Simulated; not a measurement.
# Ba2Si2Zn2, a composed functional: a self-consistent calculation at fixed positions

Program: an electronic-structure code (development build), plane waves with its own PAW datasets. The cell is strained, with displaced atoms. It was generated, and needn't be a real material.

## Input

Lengths are in Å, energies in eV and positions fractional. Keys for the starting density, mixing and convergence are left out.

```yaml
crystal:
  lattice:
    - [2.221958, 3.756251, -0.021198]
    - [-2.25929, 3.777805, -0.026252]
    - [0.011154, -0.060467, 9.670588]
  atoms:
    - { symbol: Ba, position: [0.944861, 0.041037, 0.999779] }
    - { symbol: Ba, position: [0.027233, 0.967615, 0.522824] }
    - { symbol: Si, position: [0.365147, 0.292116, 0.249195] }
    - { symbol: Si, position: [0.571046, 0.743718, 0.760841] }
    - { symbol: Zn, position: [0.359255, 0.305087, 0.762836] }
    - { symbol: Zn, position: [0.634365, 0.674207, 0.272721] }
kpoints:
  mp_grid: { grid: [3, 3, 1], shift: [0, 0, 0] }
magnetization:
  spin_polarized: false
scf:
  occupations: { method: gaussian, width: 0.0688 }
hamiltonian:
  pseudopotentials: { kind: paw }
  xc: { exchange: pbesol, correlation: pbesol, exx: { coeff: 0.232 } }
basis:
  ecutwfc: 420
```

## Result

The hybrid ran on the mesh above. Its free energy and density were then corrected to a 5×5×2 mesh, by adding the change that a PBEsol run showed between the two meshes.

- Free energy: -19612.7877 eV per cell, -3268.7980 eV per atom (its zero depends on the PAW datasets)
- Valence electrons: 52
- k-points at the start of the run: 5
- Spin: not polarised

Electrons near each atom are the smooth valence density's integral over a sphere (radii in Å: Ba 1.40, Si 1.40, Zn 1.40). The spheres may overlap, only waves up to 11 Å⁻¹ are summed, and the values aren't ionic charges.

| Atom | Electrons |
|---|---|
| Ba 1 | 7.38 |
| Ba 2 | 7.37 |
| Si 3 | 3.18 |
| Si 4 | 3.38 |
| Zn 5 | 11.42 |
| Zn 6 | 11.28 |

Long-wave Fourier components of the smooth valence density, as the integral over the cell of the density times exp(-iG·r), in electrons:

| h k l | d, Å | Re | Im |
|---|---|---|---|
| 0 0 1 | 9.670 | -0.35 | 1.32 |
| 0 0 2 | 4.835 | -13.0 | 3.14 |
| 0 1 0 | 3.868 | 1.62 | -0.65 |
| 1 0 0 | 3.835 | -5.84 | -0.02 |
| 1 1 0 | 3.767 | -0.34 | -0.29 |
| 0 1 -1 | 3.602 | -12.9 | -5.97 |
| 0 1 1 | 3.581 | 13.5 | -1.71 |
| 1 0 -1 | 3.570 | -11.9 | 0.29 |
| 1 0 1 | 3.559 | 12.1 | 1.22 |
| 1 1 -1 | 3.525 | 13.4 | 2.56 |
| 1 1 1 | 3.495 | -13.3 | 1.44 |
| 0 0 3 | 3.223 | 1.64 | 1.07 |
| 0 1 -2 | 3.033 | 14.4 | 2.87 |
| 1 0 -2 | 3.011 | 19.8 | 4.82 |

This state isn't known to be the ground state.
